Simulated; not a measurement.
# Ir4Ge8Tb4, BLYP: a self-consistent calculation at fixed positions

Program: an electronic-structure code (development build), plane waves with its own PAW datasets. The cell is strained, with displaced atoms. It was generated, and needn't be a real material.

## Input

Lengths are in Å, energies in eV and positions fractional. Keys for the starting density, mixing and convergence are left out.

```yaml
crystal:
  lattice:
    - [0.016495, -0.028023, 8.692782]
    - [4.231059, -0.00457, 0.007973]
    - [2.098729, 7.877862, -4.367754]
  atoms:
    - { symbol: Ir, position: [0.384536, 0.345173, 0.280385] }
    - { symbol: Ir, position: [0.117047, 0.638384, 0.706005] }
    - { symbol: Ir, position: [0.599811, 0.660992, 0.706962] }
    - { symbol: Ir, position: [0.918202, 0.350363, 0.295228] }
    - { symbol: Ge, position: [0.626984, 0.245884, 0.580102] }
    - { symbol: Ge, position: [0.044527, 0.77152, 0.411981] }
    - { symbol: Ge, position: [0.361139, 0.775882, 0.394294] }
    - { symbol: Ge, position: [0.946656, 0.218788, 0.59968] }
    - { symbol: Ge, position: [0.568928, 0.430686, 0.144971] }
    - { symbol: Ge, position: [0.424675, 0.576413, 0.869218] }
    - { symbol: Tb, position: [0.266003, 0.028707, 0.007594] }
    - { symbol: Tb, position: [0.763292, 0.958973, 0.021602] }
    - { symbol: Ge, position: [0.086407, 0.436118, 0.153658] }
    - { symbol: Ge, position: [0.918543, 0.5572, 0.840186] }
    - { symbol: Tb, position: [0.724477, 0.781168, 0.429079] }
    - { symbol: Tb, position: [0.287055, 0.166778, 0.586704] }
kpoints:
  mp_grid: { grid: [3, 5, 3], shift: [0.5, 0.5, 0.5] }
magnetization:
  spin_polarized: false
scf:
  occupations: { method: fermi_dirac }
  lower_state_search: "off"
hamiltonian:
  pseudopotentials: { kind: paw }
  xc: blyp
basis:
  ecutwfc: 420
```

## Result

- Free energy: -122133.7370 eV per cell, -7633.3586 eV per atom (its zero depends on the PAW datasets)
- Energy extrapolated to zero smearing: -122132.8526 eV per cell
- Valence electrons: 256
- k-points at the start of the run: 23
- Spin: not polarised

Electrons near each atom are the smooth valence density's integral over a sphere (radii in Å: Ir 1.40, Ge 1.40, Tb 1.40). The spheres may overlap, only waves up to 11 Å⁻¹ are summed, and the values aren't ionic charges.

| Atom | Electrons |
|---|---|
| Ir 1 | 16.48 |
| Ir 2 | 16.41 |
| Ir 3 | 16.28 |
| Ir 4 | 16.39 |
| Ge 5 | 13.44 |
| Ge 6 | 13.65 |
| Ge 7 | 13.42 |
| Ge 8 | 13.39 |
| Ge 9 | 13.47 |
| Ge 10 | 13.58 |
| Tb 11 | 16.97 |
| Tb 12 | 16.87 |
| Ge 13 | 13.51 |
| Ge 14 | 13.16 |
| Tb 15 | 17.14 |
| Tb 16 | 17.07 |

Long-wave Fourier components of the smooth valence density, as its integral over the cell times exp(-iG·r), in electrons:

| h k l | d, Å | Re | Im |
|---|---|---|---|
| 0 0 1 | 7.866 | -24.0 | -3.35 |
| 1 0 -1 | 7.629 | -3.31 | -1.78 |
| 1 0 0 | 7.588 | 0.22 | -4.51 |
| 1 0 -2 | 4.503 | -4.01 | 3.73 |
| 1 0 1 | 4.478 | -5.86 | -3.13 |
| 2 0 -1 | 4.346 | -24.7 | 6.29 |
| 0 1 0 | 4.088 | -27.4 | 2.42 |
| 0 1 1 | 4.084 | -20.0 | -1.17 |
| 0 0 2 | 3.933 | 4.16 | -7.42 |
| 2 0 -2 | 3.815 | 3.91 | -2.99 |
| 1 1 0 | 3.810 | -11.3 | -3.18 |
| 1 -1 -1 | 3.799 | 1.72 | 7.78 |
| 2 0 0 | 3.794 | 0.54 | 6.67 |
| 1 1 -1 | 3.435 | -8.26 | 1.33 |

This state isn't known to be the ground state.
